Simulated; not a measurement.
# LaCoO3, r2SCAN: a self-consistent calculation at fixed positions

Program: an electronic-structure code (development build), plane waves with its own PAW datasets. The cell is a known structure type with other elements put in, then strained and with its atoms displaced. It was generated, and needn't be a real material.

## Input

Lengths are in Å, energies in eV and positions fractional. Keys for the starting density, mixing and convergence are left out.

```yaml
crystal:
  lattice:
    - [3.898891, -0.005735, 0.023499]
    - [-0.005735, 3.908826, 0.007629]
    - [0.023499, 0.007629, 3.733966]
  atoms:
    - { symbol: La, position: [0.974543, 0.94294, 0.003594] }
    - { symbol: Co, position: [0.527085, 0.518619, 0.505733] }
    - { symbol: O, position: [0.508633, 0.540566, 0.946459] }
    - { symbol: O, position: [0.015261, 0.429501, 0.481278] }
    - { symbol: O, position: [0.525489, 0.964702, 0.59231] }
kpoints:
  mp_grid: { grid: [5, 5, 5], shift: [0.5, 0.5, 0.0] }
magnetization:
  spin_polarized: true
scf:
  occupations: { method: fermi_dirac }
hamiltonian:
  pseudopotentials: { kind: paw }
  xc: r2scan
basis:
  ecutwfc: 500
```

## Result

- Free energy: -13105.1635 eV per cell, -2621.0327 eV per atom (its zero depends on the PAW datasets)
- Energy extrapolated to zero smearing: -13105.1618 eV per cell
- Valence electrons: 46
- k-points at the start of the run: 63
- Spin: collinear, with every site's spin moment under 0.01 μB

Electrons near each atom are the smooth valence density's integral over a sphere (radii in Å: La 1.40, Co 1.39, O 0.95). The spheres may overlap, only waves up to 11 Å⁻¹ are summed, and the values aren't ionic charges.

| Atom | Electrons |
|---|---|
| La 1 | 8.19 |
| Co 2 | 18.22 |
| O 3 | 5.88 |
| O 4 | 5.70 |
| O 5 | 5.78 |

Long-wave Fourier components of the smooth valence density, as the integral over the cell of the density times exp(-iG·r), in electrons:

| h k l | d, Å | Re | Im |
|---|---|---|---|
| 0 1 0 | 3.909 | -13.0 | 3.88 |
| 1 0 0 | 3.899 | -13.0 | 3.89 |
| 0 0 1 | 3.734 | -12.6 | 4.21 |
| 1 -1 0 | 2.764 | 11.8 | 3.36 |
| 1 1 0 | 2.756 | 10.2 | -4.71 |
| 1 0 1 | 2.713 | 9.67 | -6.10 |
| 0 1 1 | 2.705 | 10.2 | 2.69 |
| 0 1 -1 | 2.695 | 12.3 | 0.93 |
| 1 0 -1 | 2.680 | 10.7 | 3.20 |
| 1 1 1 | 2.230 | 1.59 | 4.26 |
| 1 -1 1 | 2.228 | -0.17 | -2.04 |
| 1 -1 -1 | 2.216 | 1.19 | -2.11 |
| 1 1 -1 | 2.205 | 0.60 | 4.39 |
| 0 2 0 | 1.954 | 17.2 | 0.73 |

This state isn't known to be the ground state.
